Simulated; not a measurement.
# Ca4V4O12, PBE +U: a self-consistent calculation at fixed positions

Program: an electronic-structure code (development build), plane waves with its own PAW datasets. The cell is a known structure type with other elements put in, at an estimated volume. It was generated, and needn't be a real material.

## Input

Lengths are in Å, energies in eV and positions fractional. Keys for the starting density, mixing and convergence are left out.

```yaml
crystal:
  lattice:
    - [2.33078694, 1.19836775, -8.43091628]
    - [2.33078694, -4.53326298, 0.0]
    - [3.24310191, 1.66744761, 4.21545814]
  atoms:
    - { symbol: Ca, position: [0.367, 0.0, 0.101] }
    - { symbol: Ca, position: [0.867, 0.5, 0.101] }
    - { symbol: Ca, position: [0.133, 0.5, 0.899] }
    - { symbol: Ca, position: [0.633, 0.0, 0.899] }
    - { symbol: V, position: [0.1553, 0.0, 0.4659], spin: 2.0 }
    - { symbol: V, position: [0.6553, 0.5, 0.4659], spin: 2.0 }
    - { symbol: V, position: [0.3447, 0.5, 0.5341], spin: 2.0 }
    - { symbol: V, position: [0.8447, 0.0, 0.5341], spin: 2.0 }
    - { symbol: O, position: [0.2565, 0.2965, 0.713] }
    - { symbol: O, position: [0.7565, 0.7965, 0.713] }
    - { symbol: O, position: [0.3765, 0.8235, 0.713] }
    - { symbol: O, position: [0.8765, 0.3235, 0.713] }
    - { symbol: O, position: [0.08, 0.88, 0.713] }
    - { symbol: O, position: [0.58, 0.38, 0.713] }
    - { symbol: O, position: [0.2435, 0.2035, 0.287] }
    - { symbol: O, position: [0.7435, 0.7035, 0.287] }
    - { symbol: O, position: [0.1235, 0.6765, 0.287] }
    - { symbol: O, position: [0.6235, 0.1765, 0.287] }
    - { symbol: O, position: [0.42, 0.62, 0.287] }
    - { symbol: O, position: [0.92, 0.12, 0.287] }
kpoints:
  mp_grid: { grid: [3, 4, 4], shift: [0.5, 0.5, 0.5] }
magnetization:
  spin_polarized: true
scf:
  occupations: { method: gaussian, width: 0.014 }
hamiltonian:
  pseudopotentials: { kind: paw }
  xc: pbe
  hubbard:
    projectors: all-electron-ortho-atomic
    sites: [{ species: V, l: d, u: 2.42, j: 0.52 }]
basis:
  ecutwfc: 420
```

## Result

- Free energy: -25740.1918 eV per cell, -1287.0096 eV per atom (its zero depends on the PAW datasets)
- Energy extrapolated to zero smearing: -25740.1918 eV per cell
- Valence electrons: 164
- k-points at the start of the run: 24 (the crystal's symmetry wasn't imposed)
- Spin: collinear
- Total spin moment of the cell: about 4.0 μB

Electrons near each atom are the smooth valence density's integral over a sphere (radii in Å: Ca 1.40, V 1.40, O 0.95). The spheres may overlap, only waves up to 11 Å⁻¹ are summed, and the values aren't ionic charges. The spin moments are the program's own, from other spheres that don't overlap.

| Atom | Electrons | Spin moment, μB |
|---|---|---|
| Ca 1 | 8.98 | 0.00 |
| Ca 2 | 8.98 | 0.00 |
| Ca 3 | 8.98 | 0.00 |
| Ca 4 | 8.98 | 0.00 |
| V 5 | 13.80 | 0.77 |
| V 6 | 13.80 | 0.76 |
| V 7 | 13.80 | 0.75 |
| V 8 | 13.80 | 0.77 |
| O 9 | 5.82 | -0.01 |
| O 10 | 5.83 | 0.00 |
| O 11 | 5.83 | 0.00 |
| O 12 | 5.82 | -0.01 |
| O 13 | 5.82 | -0.01 |
| O 14 | 5.82 | -0.01 |
| O 15 | 5.83 | 0.00 |
| O 16 | 5.82 | -0.01 |
| O 17 | 5.83 | 0.00 |
| O 18 | 5.82 | -0.02 |
| O 19 | 5.82 | 0.00 |
| O 20 | 5.82 | -0.01 |

Long-wave Fourier components of the smooth valence density, as the integral over the cell of the density times exp(-iG·r), in electrons:

| h k l | d, Å | Re | Im |
|---|---|---|---|
| 1 0 -1 | 5.533 | 0.02 | 0.01 |
| 0 0 1 | 4.734 | -31.1 | 0.00 |
| 1 1 0 | 4.215 | 10.1 | -0.03 |
| 1 -1 0 | 4.215 | 10.1 | 0.02 |
| 2 0 -1 | 4.215 | 10.1 | -0.01 |
| 1 1 -1 | 3.749 | -25.6 | 0.02 |
| 1 -1 -1 | 3.749 | -25.6 | 0.00 |
| 2 0 0 | 3.749 | -25.6 | 0.01 |
| 0 1 1 | 3.469 | -0.01 | 0.02 |
| 1 0 1 | 3.294 | -0.01 | -0.03 |
| 2 1 -1 | 3.248 | -0.03 | 0.03 |
| 2 -1 -1 | 3.248 | 0.05 | -0.01 |
| 2 1 0 | 3.020 | 0.02 | 0.02 |
| 2 -1 0 | 3.020 | -0.03 | -0.02 |

This state isn't known to be the ground state.
